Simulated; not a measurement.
# Co2F6Cs2, PBE: a self-consistent calculation at fixed positions

Program: an electronic-structure code (development build), plane waves with its own PAW datasets. The cell is a known structure type with other elements put in, at an estimated volume. It was generated, and needn't be a real material.

## Input

Lengths are in Å, energies in eV and positions fractional. Keys for the starting density, mixing and convergence are left out.

```yaml
crystal:
  lattice:
    - [0.0, 4.08977023, 4.08977023]
    - [4.08977023, 0.0, 4.08977023]
    - [4.08977023, 4.08977023, 0.0]
  atoms:
    - { symbol: Co, position: [0.0, 0.0, 0.0], spin: 3.0 }
    - { symbol: Co, position: [0.5, 0.5, 0.5], spin: -3.0 }
    - { symbol: F, position: [0.75, 0.25, 0.25] }
    - { symbol: F, position: [0.25, 0.75, 0.75] }
    - { symbol: F, position: [0.25, 0.75, 0.25] }
    - { symbol: F, position: [0.75, 0.25, 0.75] }
    - { symbol: F, position: [0.25, 0.25, 0.75] }
    - { symbol: F, position: [0.75, 0.75, 0.25] }
    - { symbol: Cs, position: [0.25, 0.25, 0.25] }
    - { symbol: Cs, position: [0.75, 0.75, 0.75] }
kpoints:
  mp_grid: { grid: [4, 4, 4], shift: [0.0, 0.0, 0.0] }
magnetization:
  spin_polarized: true
scf:
  occupations: { method: fermi_dirac, width: 0.0237 }
hamiltonian:
  pseudopotentials: { kind: paw }
  xc: pbe
basis:
  ecutwfc: 420
```

## Result

- Free energy: -26447.8702 eV per cell, -2644.7870 eV per atom (its zero depends on the PAW datasets)
- Energy extrapolated to zero smearing: -26447.8702 eV per cell
- Valence electrons: 94
- k-points at the start of the run: 36 (the crystal's symmetry wasn't imposed)
- Spin: collinear
- Total spin moment of the cell: about 0.0 μB

Electrons near each atom are the smooth valence density's integral over a sphere (radii in Å: Co 1.39, F 0.96, Cs 1.40). The spheres may overlap, only waves up to 11 Å⁻¹ are summed, and the values aren't ionic charges. The spin moments are the program's own, from other spheres that don't overlap.

| Atom | Electrons | Spin moment, μB |
|---|---|---|
| Co 1 | 16.47 | 2.47 |
| Co 2 | 16.47 | -2.47 |
| F 3 | 6.73 | 0.00 |
| F 4 | 6.73 | 0.00 |
| F 5 | 6.72 | 0.00 |
| F 6 | 6.72 | 0.00 |
| F 7 | 6.73 | 0.00 |
| F 8 | 6.73 | 0.00 |
| Cs 9 | 6.77 | 0.00 |
| Cs 10 | 6.77 | 0.00 |

Long-wave Fourier components of the smooth valence density, as the integral over the cell of the density times exp(-iG·r), in electrons:

| h k l | d, Å | Re | Im |
|---|---|---|---|
| 0 0 1 | 4.723 | 0.02 | 0.00 |
| 1 0 0 | 4.723 | -0.02 | 0.00 |
| 0 1 1 | 4.090 | 30.6 | 0.00 |
| 1 0 1 | 4.090 | 30.6 | 0.00 |
| 1 1 0 | 4.090 | 30.6 | 0.00 |
| 0 1 -1 | 2.892 | 19.2 | 0.00 |
| 1 0 -1 | 2.892 | 19.2 | 0.00 |
| 1 1 2 | 2.892 | 19.2 | 0.00 |
| 1 2 1 | 2.892 | 19.1 | 0.00 |
| 1 -1 0 | 2.892 | 19.2 | 0.00 |
| 2 1 1 | 2.892 | 19.2 | 0.00 |
| 0 1 2 | 2.466 | 0.04 | 0.00 |
| 0 2 1 | 2.466 | -0.04 | 0.00 |
| 1 0 2 | 2.466 | 0.08 | 0.00 |

This state isn't known to be the ground state.
